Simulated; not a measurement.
# PdGeLi2, a composed functional: a self-consistent calculation at fixed positions

Program: an electronic-structure code (development build), plane waves with its own PAW datasets. The cell is a crystal's, with a point defect. It was generated, and needn't be a real material.

## Input

Lengths are in Å, energies in eV and positions fractional. Keys for the starting density, mixing and convergence are left out.

```yaml
crystal:
  lattice:
    - [0.020567, 3.014639, 2.983807]
    - [3.157557, 0.040502, 2.963873]
    - [3.123658, 2.960806, 0.0744]
  atoms:
    - { symbol: Pd, position: [0.032409, 0.969417, 0.001981] }
    - { symbol: Ge, position: [0.728626, 0.746172, 0.761622] }
    - { symbol: Li, position: [0.511487, 0.475134, 0.499491] }
    - { symbol: Li, position: [0.261879, 0.260723, 0.235874] }
kpoints:
  mp_grid: { grid: [3, 3, 3], shift: [0, 0, 0] }
magnetization:
  spin_polarized: false
scf:
  occupations: { method: cold, width: 0.1975 }
hamiltonian:
  pseudopotentials: { kind: paw }
  xc:
    exchange: hjs_pbesol
    correlation: pbesol
    exx: { coeff: 0.326, omega: 0.213 }
basis:
  ecutwfc: 420
```

## Result

The hybrid ran on the mesh above. Its free energy and density were then corrected to a 5×5×5 mesh, by adding the change that a PBEsol run showed between the two meshes.

- Free energy: -11613.2216 eV per cell, -2903.3054 eV per atom (its zero depends on the PAW datasets)
- Valence electrons: 38
- k-points at the start of the run: 14
- Spin: not polarised

Electrons near each atom are the smooth valence density's integral over a sphere (radii in Å: Pd 1.40, Ge 1.40, Li 1.40). The spheres may overlap, only waves up to 11 Å⁻¹ are summed, and the values aren't ionic charges.

| Atom | Electrons |
|---|---|
| Pd 1 | 17.49 |
| Ge 2 | 13.03 |
| Li 3 | 3.03 |
| Li 4 | 3.02 |

Long-wave Fourier components of the smooth valence density, as the integral over the cell of the density times exp(-iG·r), in electrons:

| h k l | d, Å | Re | Im |
|---|---|---|---|
| 1 1 1 | 3.527 | 12.0 | -8.93 |
| 1 0 0 | 3.496 | 9.15 | 5.82 |
| 0 1 0 | 3.460 | 10.3 | 10.5 |
| 0 0 1 | 3.409 | 11.8 | 8.13 |
| 0 1 1 | 3.130 | 1.98 | 2.93 |
| 1 0 1 | 2.966 | 1.73 | -3.24 |
| 1 1 0 | 2.935 | 2.08 | -1.23 |
| 1 2 1 | 2.161 | 18.8 | 2.40 |
| 1 -1 0 | 2.158 | 18.3 | -2.68 |
| 1 1 2 | 2.148 | 18.9 | -0.02 |
| 1 0 -1 | 2.122 | 18.4 | -0.32 |
| 2 1 1 | 2.121 | 18.3 | -0.32 |
| 0 1 -1 | 2.054 | 17.9 | 2.28 |
| 1 2 2 | 1.879 | 4.90 | 6.16 |

This state isn't known to be the ground state.
